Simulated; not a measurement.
# S4Br4Sb4, a composed functional: a self-consistent calculation at fixed positions

Program: an electronic-structure code (development build), plane waves with its own PAW datasets. The cell is a known structure type with other elements put in, at an estimated volume, with no exact symmetry. It was generated, and needn't be a real material.

## Input

Lengths are in Å, energies in eV and positions fractional. Keys for the starting density, mixing and convergence are left out.

```yaml
crystal:
  lattice:
    - [8.30260543, 0.00040406, -0.00046806]
    - [0.00047807, 9.81324084, -0.00195227]
    - [-0.00022503, -0.00079511, 3.99810858]
  atoms:
    - { symbol: S, position: [0.832686, 0.101602, 0.282497] }
    - { symbol: S, position: [0.18145, 0.938672, 0.754777] }
    - { symbol: S, position: [0.331173, 0.412249, 0.235808] }
    - { symbol: S, position: [0.685076, 0.594048, 0.726006] }
    - { symbol: Br, position: [0.501344, 0.839215, 0.211047] }
    - { symbol: Br, position: [0.484066, 0.176186, 0.722839] }
    - { symbol: Br, position: [0.02571, 0.643826, 0.288597] }
    - { symbol: Br, position: [0.992782, 0.346003, 0.731173] }
    - { symbol: Sb, position: [0.106626, 0.134278, 0.290488] }
    - { symbol: Sb, position: [0.861623, 0.843414, 0.778479] }
    - { symbol: Sb, position: [0.632592, 0.325699, 0.279454] }
    - { symbol: Sb, position: [0.383722, 0.666175, 0.768024] }
kpoints:
  mp_grid: { grid: [2, 2, 5], shift: [0.0, 0.5, 0.5] }
magnetization:
  spin_polarized: false
scf:
  occupations: { method: fermi_dirac }
  lower_state_search: "off"
hamiltonian:
  pseudopotentials: { kind: paw }
  xc:
    exchange: { pbe: { weight: 1.0, kappa: 1.071, mu: 0.2749 } }
    correlation: pbe
basis:
  ecutwfc: 420
```

## Result

- Free energy: -41079.6926 eV per cell, -3423.3077 eV per atom (its zero depends on the PAW datasets)
- Energy extrapolated to zero smearing: -41079.6821 eV per cell
- Valence electrons: 112
- k-points at the start of the run: 10
- Spin: not polarised

Electrons near each atom are the smooth valence density's integral over a sphere (radii in Å: S 1.32, Br 1.40, Sb 1.40). The spheres may overlap, only waves up to 11 Å⁻¹ are summed, and the values aren't ionic charges.

| Atom | Electrons |
|---|---|
| S 1 | 5.37 |
| S 2 | 5.17 |
| S 3 | 5.11 |
| S 4 | 5.17 |
| Br 5 | 6.09 |
| Br 6 | 6.08 |
| Br 7 | 5.96 |
| Br 8 | 6.02 |
| Sb 9 | 12.95 |
| Sb 10 | 12.65 |
| Sb 11 | 12.79 |
| Sb 12 | 12.78 |

Long-wave Fourier components of the smooth valence density, as its integral over the cell times exp(-iG·r), in electrons:

| h k l | d, Å | Re | Im |
|---|---|---|---|
| 0 1 0 | 9.813 | 2.42 | -0.76 |
| 1 0 0 | 8.303 | 0.34 | 1.62 |
| 1 1 0 | 6.339 | 16.9 | -2.39 |
| 1 -1 0 | 6.338 | 13.9 | 1.28 |
| 0 2 0 | 4.907 | -18.4 | -2.50 |
| 1 2 0 | 4.224 | -9.37 | -7.42 |
| 1 -2 0 | 4.224 | 22.9 | -2.39 |
| 2 0 0 | 4.151 | 8.66 | 0.79 |
| 0 0 1 | 3.998 | -3.63 | 0.45 |
| 2 1 0 | 3.823 | -26.0 | -3.10 |
| 2 -1 0 | 3.823 | 25.6 | 0.83 |
| 0 1 -1 | 3.703 | 27.8 | 8.14 |
| 0 1 1 | 3.702 | -27.2 | 6.03 |
| 1 0 -1 | 3.602 | -2.28 | 1.44 |

This state isn't known to be the ground state.
